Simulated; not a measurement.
# Cs2O4Cu6, a composed functional: a self-consistent calculation at fixed positions

Program: an electronic-structure code (development build), plane waves with its own PAW datasets. The cell matches entry 1534985 of the Crystallography Open Database, at 1.015 times its volume per atom.

## Input

Lengths are in Å, energies in eV and positions fractional. Keys for the starting density, mixing and convergence are left out.

```yaml
crystal:
  lattice:
    - [10.55218766, 0.0, 0.0]
    - [-2.63804691, 4.5692279, 0.0]
    - [0.0, 0.0, 5.46904812]
  atoms:
    - { symbol: Cs, position: [0.0, 0.0, 0.5] }
    - { symbol: Cs, position: [0.5, 0.0, 0.5] }
    - { symbol: O, position: [0.16665, 0.6667, 0.19] }
    - { symbol: O, position: [0.66665, 0.6667, 0.19] }
    - { symbol: O, position: [0.33335, 0.3333, 0.81] }
    - { symbol: O, position: [0.83335, 0.3333, 0.81] }
    - { symbol: Cu, position: [0.25, 0.5, 0.0] }
    - { symbol: Cu, position: [0.75, 0.5, 0.0] }
    - { symbol: Cu, position: [0.25, 0.0, 0.0] }
    - { symbol: Cu, position: [0.75, 0.0, 0.0] }
    - { symbol: Cu, position: [0.0, 0.5, 0.0] }
    - { symbol: Cu, position: [0.5, 0.5, 0.0] }
kpoints:
  mp_grid: { grid: [2, 4, 4], shift: [0.0, 0.0, 0.5] }
magnetization:
  spin_polarized: true
scf:
  occupations: { method: fermi_dirac, width: 0.0929 }
hamiltonian:
  pseudopotentials: { kind: paw }
  xc:
    exchange: { pbe: { weight: 1.0, kappa: 0.895, mu: 0.1709 } }
    correlation: { pbesol: 1.0 }
basis:
  ecutwfc: 420
```

## Result

- Free energy: -53192.3294 eV per cell, -4432.6941 eV per atom (its zero depends on the PAW datasets)
- Energy extrapolated to zero smearing: -53192.3294 eV per cell
- Valence electrons: 156
- k-points at the start of the run: 16
- Spin: collinear, with every site's spin moment under 0.01 μB

Electrons near each atom are the smooth valence density's integral over a sphere (radii in Å: Cs 1.40, O 0.95, Cu 1.40). The spheres may overlap, only waves up to 11 Å⁻¹ are summed, and the values aren't ionic charges.

| Atom | Electrons |
|---|---|
| Cs 1 | 6.72 |
| Cs 2 | 6.72 |
| O 3 | 5.67 |
| O 4 | 5.67 |
| O 5 | 5.67 |
| O 6 | 5.67 |
| Cu 7 | 19.15 |
| Cu 8 | 19.15 |
| Cu 9 | 19.15 |
| Cu 10 | 19.15 |
| Cu 11 | 19.15 |
| Cu 12 | 19.15 |

Long-wave Fourier components of the smooth valence density, as its integral over the cell times exp(-iG·r), in electrons:

| h k l | d, Å | Re | Im |
|---|---|---|---|
| 0 0 1 | 5.469 | 99.7 | 0.00 |
| 2 0 0 | 4.569 | -33.4 | 0.00 |
| 2 -1 0 | 4.569 | -33.4 | 0.00 |
| 0 1 0 | 4.569 | -33.4 | 0.00 |
| 2 0 1 | 3.506 | -57.9 | 0.00 |
| 2 0 -1 | 3.506 | -26.6 | 0.00 |
| 2 -1 1 | 3.506 | -26.6 | 0.00 |
| 2 -1 -1 | 3.506 | -57.8 | 0.00 |
| 0 1 1 | 3.506 | -26.6 | 0.00 |
| 0 1 -1 | 3.506 | -57.9 | 0.00 |
| 0 0 2 | 2.735 | 76.0 | 0.00 |
| 4 -1 0 | 2.638 | -6.82 | 0.00 |
| 2 1 0 | 2.638 | -6.82 | 0.00 |
| 2 -2 0 | 2.638 | -6.82 | 0.00 |

This state isn't known to be the ground state.
